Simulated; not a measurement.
# S8Tl4Au2P2, r2SCAN: a self-consistent calculation at fixed positions

Program: an electronic-structure code (development build), plane waves with its own PAW datasets. The cell is strained, with displaced atoms. It was generated, and needn't be a real material.

## Input

Lengths are in Å, energies in eV and positions fractional. Keys for the starting density, mixing and convergence are left out.

```yaml
crystal:
  lattice:
    - [6.299084, 0.194771, -0.089999]
    - [0.201104, 6.761201, 0.010947]
    - [-0.728223, -0.003509, 9.323613]
  atoms:
    - { symbol: S, position: [0.897078, 0.475603, 0.220662] }
    - { symbol: S, position: [0.110773, 0.003116, 0.772941] }
    - { symbol: S, position: [0.114309, 0.494709, 0.761531] }
    - { symbol: S, position: [0.895975, 0.024322, 0.247246] }
    - { symbol: Tl, position: [0.427464, 0.247901, 0.139461] }
    - { symbol: Tl, position: [0.585753, 0.753088, 0.868605] }
    - { symbol: S, position: [0.297703, 0.27599, 0.500779] }
    - { symbol: S, position: [0.673956, 0.755811, 0.492318] }
    - { symbol: Au, position: [0.990685, 0.51578, 0.981652] }
    - { symbol: Au, position: [0.975798, 0.990428, 0.998332] }
    - { symbol: P, position: [0.295033, 0.24476, 0.721611] }
    - { symbol: P, position: [0.722153, 0.751216, 0.260584] }
    - { symbol: Tl, position: [0.786605, 0.269122, 0.543887] }
    - { symbol: Tl, position: [0.182567, 0.7603, 0.452073] }
    - { symbol: S, position: [0.566158, 0.26036, 0.858563] }
    - { symbol: S, position: [0.434246, 0.766221, 0.154966] }
kpoints:
  mp_grid: { grid: [3, 3, 2], shift: [0.5, 0.5, 0.5] }
magnetization:
  spin_polarized: false
scf:
  occupations: { method: fermi_dirac }
  lower_state_search: "off"
hamiltonian:
  pseudopotentials: { kind: paw }
  xc: r2scan
basis:
  ecutwfc: 500
```

## Result

- Free energy: -80931.7742 eV per cell, -5058.2359 eV per atom (its zero depends on the PAW datasets)
- Energy extrapolated to zero smearing: -80931.7732 eV per cell
- Valence electrons: 148
- k-points at the start of the run: 9
- Spin: not polarised

Electrons near each atom are the smooth valence density's integral over a sphere (radii in Å: S 1.32, Tl 1.40, Au 1.40, P 1.39). The spheres may overlap, only waves up to 11 Å⁻¹ are summed, and the values aren't ionic charges.

| Atom | Electrons |
|---|---|
| S 1 | 5.39 |
| S 2 | 5.43 |
| S 3 | 5.61 |
| S 4 | 5.33 |
| Tl 5 | 11.15 |
| Tl 6 | 11.16 |
| S 7 | 5.36 |
| S 8 | 5.26 |
| Au 9 | 17.94 |
| Au 10 | 17.84 |
| P 11 | 5.44 |
| P 12 | 5.15 |
| Tl 13 | 11.16 |
| Tl 14 | 11.17 |
| S 15 | 5.43 |
| S 16 | 5.48 |

Long-wave Fourier components of the smooth valence density, as the integral over the cell of the density times exp(-iG·r), in electrons:

| h k l | d, Å | Re | Im |
|---|---|---|---|
| 0 0 1 | 9.312 | 25.3 | 1.06 |
| 0 1 0 | 6.752 | -0.50 | 1.06 |
| 1 0 0 | 6.264 | 22.0 | 4.33 |
| 0 1 1 | 5.478 | 4.82 | -0.12 |
| 0 1 -1 | 5.454 | -2.51 | 5.65 |
| 1 0 -1 | 5.435 | 11.4 | 2.31 |
| 1 0 1 | 4.989 | 15.6 | 5.68 |
| 1 1 0 | 4.738 | -1.45 | 3.35 |
| 0 0 2 | 4.656 | 27.7 | 4.45 |
| 1 -1 0 | 4.459 | 0.43 | -2.63 |
| 1 1 -1 | 4.341 | -19.1 | 5.19 |
| 1 -1 -1 | 4.134 | 17.3 | 0.28 |
| 1 1 1 | 4.114 | -7.28 | 0.58 |
| 1 -1 1 | 3.918 | 6.07 | 0.00 |

This state isn't known to be the ground state.
